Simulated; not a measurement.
# Ni2Tm4As4, r2SCAN: a self-consistent calculation at fixed positions

Program: an electronic-structure code (development build), plane waves with its own PAW datasets. The cell is disordered. It was generated, and needn't be a real material.

## Input

Lengths are in Å, energies in eV and positions fractional. Keys for the starting density, mixing and convergence are left out.

```yaml
crystal:
  lattice:
    - [5.481725, -1.44058, -0.679416]
    - [-0.269831, 5.938164, -0.915412]
    - [-0.313219, 1.104732, 6.603663]
  atoms:
    - { symbol: Ni, position: [0.037622, 0.797011, 0.79717] }
    - { symbol: Ni, position: [0.112692, 0.220799, 0.837989] }
    - { symbol: Tm, position: [0.421715, 0.752977, 0.5962] }
    - { symbol: Tm, position: [0.873252, 0.779221, 0.360997] }
    - { symbol: Tm, position: [0.2384, 0.303377, 0.27374] }
    - { symbol: Tm, position: [0.644264, 0.142699, 0.072333] }
    - { symbol: As, position: [0.494147, 0.309622, 0.683675] }
    - { symbol: As, position: [0.251569, 0.766006, 0.147687] }
    - { symbol: As, position: [0.687643, 0.604526, 0.952586] }
    - { symbol: As, position: [0.775187, 0.168169, 0.528366] }
kpoints:
  mp_grid: { grid: [4, 3, 3], shift: [0.0, 0.5, 0.5] }
magnetization:
  spin_polarized: false
scf:
  occupations: { method: fermi_dirac }
  lower_state_search: standard
hamiltonian:
  pseudopotentials: { kind: paw }
  xc: r2scan
basis:
  ecutwfc: 500
```

## Result

- Free energy: -82840.1673 eV per cell, -8284.0167 eV per atom (its zero depends on the PAW datasets)
- Energy extrapolated to zero smearing: -82839.5620 eV per cell
- Valence electrons: 188
- k-points at the start of the run: 19
- Spin: not polarised

Electrons near each atom are the smooth valence density's integral over a sphere (radii in Å: Ni 1.38, Tm 1.40, As 1.40). The spheres may overlap, only waves up to 11 Å⁻¹ are summed, and the values aren't ionic charges.

| Atom | Electrons |
|---|---|
| Ni 1 | 17.49 |
| Ni 2 | 17.40 |
| Tm 3 | 20.98 |
| Tm 4 | 20.97 |
| Tm 5 | 20.91 |
| Tm 6 | 20.96 |
| As 7 | 14.33 |
| As 8 | 14.16 |
| As 9 | 14.23 |
| As 10 | 14.22 |

Long-wave Fourier components of the smooth valence density, as its integral over the cell times exp(-iG·r), in electrons:

| h k l | d, Å | Re | Im |
|---|---|---|---|
| 0 0 1 | 6.556 | 1.23 | 4.65 |
| 0 1 0 | 5.779 | 10.5 | 2.27 |
| 1 0 0 | 5.370 | -2.15 | -2.50 |
| 1 0 -1 | 4.655 | 3.26 | 3.28 |
| 1 -1 0 | 4.624 | 11.8 | -3.06 |
| 0 1 -1 | 4.432 | 0.87 | -10.4 |
| 0 1 1 | 4.244 | -2.68 | -13.4 |
| 1 -1 -1 | 4.064 | -11.1 | -17.3 |
| 1 0 1 | 3.787 | 4.52 | -2.58 |
| 1 -1 1 | 3.546 | 1.58 | -14.1 |
| 1 1 0 | 3.482 | 7.64 | 22.1 |
| 1 1 -1 | 3.303 | -24.7 | -26.3 |
| 0 0 2 | 3.278 | -12.2 | -2.70 |
| 1 0 -2 | 3.099 | -19.1 | -8.53 |

This state isn't known to be the ground state.
